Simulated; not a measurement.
# H2I4O2, a composed functional: a self-consistent calculation at fixed positions

Program: an electronic-structure code (development build), plane waves with its own PAW datasets. The cell is a known structure type with other elements put in, at an estimated volume, with no exact symmetry. It was generated, and needn't be a real material.

## Input

Lengths are in Å, energies in eV and positions fractional. Keys for the starting density, mixing and convergence are left out.

```yaml
crystal:
  lattice:
    - [0.00459243, 3.63870262, 0.00789278]
    - [7.24384875, -1.81025398, -0.01606506]
    - [1.88187981, -0.01236485, -6.79456421]
  atoms:
    - { symbol: H, position: [0.99914, 0.99258, 0.705766] }
    - { symbol: H, position: [0.982318, 0.003239, 0.288816] }
    - { symbol: I, position: [0.173893, 0.266979, 0.932886] }
    - { symbol: I, position: [0.871273, 0.751653, 0.07051] }
    - { symbol: I, position: [0.137327, 0.315325, 0.414466] }
    - { symbol: I, position: [0.819682, 0.697199, 0.579376] }
    - { symbol: O, position: [0.506133, 0.994709, 0.699792] }
    - { symbol: O, position: [0.511355, 0.995218, 0.285416] }
kpoints:
  mp_grid: { grid: [5, 3, 3], shift: [0.5, 0.5, 0.0] }
magnetization:
  spin_polarized: false
scf:
  occupations: { method: fermi_dirac }
  lower_state_search: "off"
hamiltonian:
  pseudopotentials: { kind: paw }
  xc:
    exchange: { pbe: { weight: 1.0, kappa: 0.566, mu: 0.1205 } }
    correlation: lyp
basis:
  ecutwfc: 420
```

## Result

- Free energy: -30788.1655 eV per cell, -3848.5207 eV per atom (its zero depends on the PAW datasets)
- Energy extrapolated to zero smearing: -30787.9681 eV per cell
- Valence electrons: 82
- k-points at the start of the run: 23
- Spin: not polarised

Electrons near each atom are the smooth valence density's integral over a sphere (radii in Å: H 0.66, I 1.40, O 0.95). The spheres may overlap, only waves up to 11 Å⁻¹ are summed, and the values aren't ionic charges.

| Atom | Electrons |
|---|---|
| H 1 | 0.38 |
| H 2 | 0.39 |
| I 3 | 14.85 |
| I 4 | 14.84 |
| I 5 | 14.83 |
| I 6 | 14.82 |
| O 7 | 5.24 |
| O 8 | 5.24 |

Long-wave Fourier components of the smooth valence density, as its integral over the cell times exp(-iG·r), in electrons:

| h k l | d, Å | Re | Im |
|---|---|---|---|
| 0 1 0 | 6.980 | 0.75 | 0.88 |
| 0 0 1 | 6.791 | -2.26 | -0.94 |
| 0 1 1 | 5.691 | 3.09 | -0.89 |
| 0 1 -1 | 4.322 | 4.94 | -0.56 |
| 1 0 0 | 3.524 | 16.7 | 0.37 |
| 1 -1 0 | 3.518 | 22.3 | 1.73 |
| 0 2 1 | 3.511 | -2.09 | 1.12 |
| 0 2 0 | 3.490 | -28.1 | 4.55 |
| 0 1 2 | 3.438 | 21.0 | -2.37 |
| 0 0 2 | 3.396 | 16.6 | -0.62 |
| 1 -1 -1 | 3.220 | 3.45 | -4.79 |
| 1 0 1 | 3.213 | 2.03 | -5.73 |
| 1 0 -1 | 3.050 | 4.54 | -0.84 |
| 1 -1 1 | 3.036 | 9.30 | -1.38 |

This state isn't known to be the ground state.
